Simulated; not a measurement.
# NaO3Fe2, a composed functional: a self-consistent calculation at fixed positions

Program: an electronic-structure code (development build), plane waves with its own PAW datasets. The cell is strained, with displaced atoms. It was generated, and needn't be a real material.

## Input

Lengths are in Å, energies in eV and positions fractional. Keys for the starting density, mixing and convergence are left out.

```yaml
crystal:
  lattice:
    - [3.07901, -0.011432, -0.010708]
    - [-1.549405, 2.715589, -0.003997]
    - [-0.027334, -0.027563, 7.756441]
  atoms:
    - { symbol: Na, position: [0.060886, 0.048474, 0.487817] }
    - { symbol: O, position: [0.431686, 0.735964, 0.651494] }
    - { symbol: O, position: [0.63725, 0.332974, 0.324895] }
    - { symbol: O, position: [0.902564, 0.904463, 0.997855] }
    - { symbol: Fe, position: [0.30926, 0.626144, 0.152998] }
    - { symbol: Fe, position: [0.711576, 0.408853, 0.831429] }
kpoints:
  mp_grid: { grid: [4, 4, 2], shift: [0, 0, 0] }
magnetization:
  spin_polarized: false
scf:
  occupations: { method: fermi_dirac }
hamiltonian:
  pseudopotentials: { kind: paw }
  xc: { preset: r2scan0, exx: 0.339 }
basis:
  ecutwfc: 500
```

## Result

The hybrid ran on the mesh above. Its free energy and density were then corrected to a 7×7×3 mesh, by adding the change that an r2SCAN run showed between the two meshes.

- Free energy: -12152.6887 eV per cell, -2025.4481 eV per atom (its zero depends on the PAW datasets)
- Valence electrons: 59
- k-points at the start of the run: 20
- Spin: not polarised

Electrons near each atom are the smooth valence density's integral over a sphere (radii in Å: Na 1.40, O 0.95, Fe 1.40). The spheres may overlap, only waves up to 11 Å⁻¹ are summed, and the values aren't ionic charges.

| Atom | Electrons |
|---|---|
| Na 1 | 8.95 |
| O 2 | 5.58 |
| O 3 | 5.61 |
| O 4 | 5.75 |
| Fe 5 | 15.36 |
| Fe 6 | 15.43 |

Long-wave Fourier components of the smooth valence density, as its integral over the cell times exp(-iG·r), in electrons:

| h k l | d, Å | Re | Im |
|---|---|---|---|
| 0 0 1 | 7.756 | 7.13 | -0.25 |
| 0 0 2 | 3.878 | -3.39 | -0.54 |
| 0 1 0 | 2.710 | -9.33 | 2.90 |
| 1 -1 0 | 2.686 | 0.01 | -0.81 |
| 1 0 0 | 2.669 | -3.55 | 1.90 |
| 0 0 3 | 2.585 | -14.6 | -2.52 |
| 0 1 -1 | 2.564 | -14.2 | 5.47 |
| 0 1 1 | 2.553 | -5.60 | 4.33 |
| 1 -1 -1 | 2.540 | -14.5 | 0.47 |
| 1 -1 1 | 2.536 | 4.77 | 0.88 |
| 1 0 -1 | 2.531 | 10.0 | 3.68 |
| 1 0 1 | 2.516 | -15.2 | 3.53 |
| 0 1 -2 | 2.229 | -0.64 | 1.99 |
| 0 1 2 | 2.214 | 31.8 | 0.51 |

This state isn't known to be the ground state.
